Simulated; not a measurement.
# I6Rh2, r2SCAN: a self-consistent calculation at fixed positions

Program: an electronic-structure code (development build), plane waves with its own PAW datasets. The cell is a known structure type with other elements put in, then strained and with its atoms displaced. It was generated, and needn't be a real material.

## Input

Lengths are in Å, energies in eV and positions fractional. Keys for the starting density, mixing and convergence are left out.

```yaml
crystal:
  lattice:
    - [3.607494, 6.091088, -0.035779]
    - [3.726915, -6.160074, 0.091954]
    - [2.390715, 0.047628, -6.602923]
  atoms:
    - { symbol: I, position: [0.237916, 0.183262, 0.83515] }
    - { symbol: I, position: [0.771446, 0.788973, 0.20379] }
    - { symbol: I, position: [0.471119, 0.106572, 0.286941] }
    - { symbol: I, position: [0.94051, 0.629127, 0.760081] }
    - { symbol: I, position: [0.583595, 0.923761, 0.772815] }
    - { symbol: I, position: [0.052984, 0.389035, 0.234812] }
    - { symbol: Rh, position: [0.171795, 0.85975, 0.012088] }
    - { symbol: Rh, position: [0.840127, 0.193474, 0.026248] }
kpoints:
  mp_grid: { grid: [3, 3, 3], shift: [0.0, 0.5, 0.0] }
magnetization:
  spin_polarized: false
scf:
  occupations: { method: fermi_dirac }
  lower_state_search: "off"
hamiltonian:
  pseudopotentials: { kind: paw }
  xc: r2scan
basis:
  ecutwfc: 500
```

## Result

- Free energy: -57998.5097 eV per cell, -7249.8137 eV per atom (its zero depends on the PAW datasets)
- Energy extrapolated to zero smearing: -57998.4816 eV per cell
- Valence electrons: 136
- k-points at the start of the run: 14
- Spin: not polarised

Electrons near each atom are the smooth valence density's integral over a sphere (radii in Å: I 1.40, Rh 1.40). The spheres may overlap, only waves up to 11 Å⁻¹ are summed, and the values aren't ionic charges.

| Atom | Electrons |
|---|---|
| I 1 | 15.29 |
| I 2 | 15.04 |
| I 3 | 15.03 |
| I 4 | 14.99 |
| I 5 | 15.02 |
| I 6 | 15.14 |
| Rh 7 | 16.28 |
| Rh 8 | 16.14 |

Long-wave Fourier components of the smooth valence density, as its integral over the cell times exp(-iG·r), in electrons:

| h k l | d, Å | Re | Im |
|---|---|---|---|
| 0 0 1 | 6.620 | 43.3 | -4.82 |
| 1 -1 0 | 6.124 | -17.0 | -4.88 |
| 0 1 0 | 6.086 | 27.4 | -2.81 |
| 1 0 0 | 5.957 | 18.4 | 4.60 |
| 0 1 1 | 5.288 | 4.05 | 0.70 |
| 1 0 1 | 5.277 | 26.1 | -3.82 |
| 1 -1 1 | 4.543 | 5.75 | 3.58 |
| 1 -1 -1 | 4.449 | -11.8 | -2.64 |
| 0 1 -1 | 3.957 | 23.7 | -4.40 |
| 1 0 -1 | 3.890 | 10.2 | -0.77 |
| 1 1 1 | 3.595 | 18.3 | -10.2 |
| 1 -2 0 | 3.555 | -19.2 | -10.4 |
| 2 -1 0 | 3.477 | -22.6 | -3.61 |
| 1 1 0 | 3.457 | -39.1 | 0.56 |

This state isn't known to be the ground state.
